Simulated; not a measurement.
# AlN, r2SCAN: a self-consistent calculation at fixed positions

Program: an electronic-structure code (development build), plane waves with its own PAW datasets. The cell matches entry 1536047 of the Crystallography Open Database, at 0.978 times its volume per atom.

## Input

Lengths are in Å, energies in eV and positions fractional. Keys for the starting density, mixing and convergence are left out.

```yaml
crystal:
  lattice:
    - [0.0, 1.95474504, 1.95474504]
    - [1.95474504, 0.0, 1.95474504]
    - [1.95474504, 1.95474504, 0.0]
  atoms:
    - { symbol: Al, position: [0.0, 0.0, 0.0] }
    - { symbol: "N", position: [0.5, 0.5, 0.5] }
kpoints:
  mp_grid: { grid: [8, 8, 8], shift: [0.0, 0.0, 0.0] }
magnetization:
  spin_polarized: false
scf:
  occupations: { method: fermi_dirac, width: 0.0456 }
  lower_state_search: "off"
hamiltonian:
  pseudopotentials: { kind: paw }
  xc: r2scan
basis:
  ecutwfc: 500
```

## Result

- Free energy: -928.0072 eV per cell, -464.0036 eV per atom (its zero depends on the PAW datasets)
- Energy extrapolated to zero smearing: -928.0072 eV per cell
- Valence electrons: 8
- k-points at the start of the run: 29
- Spin: not polarised

Electrons near each atom are the smooth valence density's integral over a sphere (radii in Å: Al 1.40, N 1.02). The spheres may overlap, only waves up to 11 Å⁻¹ are summed, and the values aren't ionic charges.

| Atom | Electrons |
|---|---|
| Al 1 | 4.00 |
| N 2 | 5.41 |

Long-wave Fourier components of the smooth valence density, as its integral over the cell times exp(-iG·r), in electrons:

| h k l | d, Å | Re | Im |
|---|---|---|---|
| 1 1 1 | 2.257 | -2.65 | 0.00 |
| 0 0 1 | 2.257 | -2.65 | 0.00 |
| 0 1 0 | 2.257 | -2.65 | 0.00 |
| 1 0 0 | 2.257 | -2.65 | 0.00 |
| 0 1 1 | 1.955 | 2.00 | 0.00 |
| 1 0 1 | 1.955 | 2.00 | 0.00 |
| 1 1 0 | 1.955 | 2.00 | 0.00 |
| 0 1 -1 | 1.382 | 0.66 | 0.00 |
| 1 0 -1 | 1.382 | 0.66 | 0.00 |
| 1 1 2 | 1.382 | 0.66 | 0.00 |
| 1 2 1 | 1.382 | 0.66 | 0.00 |
| 1 -1 0 | 1.382 | 0.66 | 0.00 |
| 2 1 1 | 1.382 | 0.66 | 0.00 |
| 0 1 2 | 1.179 | -0.42 | 0.00 |

This state isn't known to be the ground state.
